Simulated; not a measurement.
# Al2V4O8, r2SCAN: a self-consistent calculation at fixed positions

Program: an electronic-structure code (development build), plane waves with its own PAW datasets. The cell is strained, with displaced atoms. It was generated, and needn't be a real material.

## Input

Lengths are in Å, energies in eV and positions fractional. Keys for the starting density, mixing and convergence are left out.

```yaml
crystal:
  lattice:
    - [-0.065019, 4.177561, 4.111137]
    - [4.002418, -0.049185, 4.095302]
    - [3.939159, 4.098468, 0.014074]
  atoms:
    - { symbol: Al, position: [0.001881, 0.002231, 0.987732] }
    - { symbol: Al, position: [0.252892, 0.27113, 0.240644] }
    - { symbol: V, position: [0.620349, 0.612979, 0.637704] }
    - { symbol: V, position: [0.126009, 0.628386, 0.633203] }
    - { symbol: V, position: [0.624788, 0.627159, 0.116622] }
    - { symbol: V, position: [0.630273, 0.130125, 0.61563] }
    - { symbol: O, position: [0.372763, 0.375094, 0.384387] }
    - { symbol: O, position: [0.385444, 0.871423, 0.866736] }
    - { symbol: O, position: [0.366838, 0.377877, 0.876241] }
    - { symbol: O, position: [0.872888, 0.371738, 0.881564] }
    - { symbol: O, position: [0.874674, 0.361478, 0.390158] }
    - { symbol: O, position: [0.868926, 0.871653, 0.880886] }
    - { symbol: O, position: [0.370552, 0.872173, 0.381359] }
    - { symbol: O, position: [0.873256, 0.879684, 0.374177] }
kpoints:
  mp_grid: { grid: [4, 4, 4], shift: [0.5, 0.0, 0.0] }
magnetization:
  spin_polarized: false
scf:
  occupations: { method: fermi_dirac, width: 0.018 }
  lower_state_search: "off"
hamiltonian:
  pseudopotentials: { kind: paw }
  xc: r2scan
basis:
  ecutwfc: 500
```

## Result

- Free energy: -17312.2164 eV per cell, -1236.5869 eV per atom (its zero depends on the PAW datasets)
- Energy extrapolated to zero smearing: -17312.2107 eV per cell
- Valence electrons: 106
- k-points at the start of the run: 32
- Spin: not polarised

Electrons near each atom are the smooth valence density's integral over a sphere (radii in Å: Al 1.40, V 1.40, O 0.95). The spheres may overlap, only waves up to 11 Å⁻¹ are summed, and the values aren't ionic charges.

| Atom | Electrons |
|---|---|
| Al 1 | 4.16 |
| Al 2 | 4.24 |
| V 3 | 12.89 |
| V 4 | 12.88 |
| V 5 | 12.85 |
| V 6 | 12.93 |
| O 7 | 5.90 |
| O 8 | 5.87 |
| O 9 | 5.92 |
| O 10 | 5.88 |
| O 11 | 5.86 |
| O 12 | 5.90 |
| O 13 | 5.82 |
| O 14 | 5.84 |

Long-wave Fourier components of the smooth valence density, as the integral over the cell of the density times exp(-iG·r), in electrons:

| h k l | d, Å | Re | Im |
|---|---|---|---|
| 1 0 0 | 4.779 | -13.7 | 13.6 |
| 0 1 0 | 4.755 | -14.0 | 12.7 |
| 1 1 1 | 4.678 | -14.2 | -13.2 |
| 0 0 1 | 4.658 | -13.0 | 15.0 |
| 1 0 1 | 4.161 | -0.02 | 0.05 |
| 1 1 0 | 4.096 | 2.05 | 0.15 |
| 0 1 1 | 4.002 | -1.83 | 0.08 |
| 1 -1 0 | 2.931 | 0.82 | 1.07 |
| 2 1 1 | 2.930 | 0.76 | 0.91 |
| 0 1 -1 | 2.909 | 0.61 | 3.58 |
| 1 0 -1 | 2.863 | 0.64 | 1.16 |
| 1 2 1 | 2.862 | 0.67 | -0.98 |
| 1 1 2 | 2.840 | 0.55 | -1.00 |
| 2 0 1 | 2.524 | 10.9 | 9.44 |

This state isn't known to be the ground state.
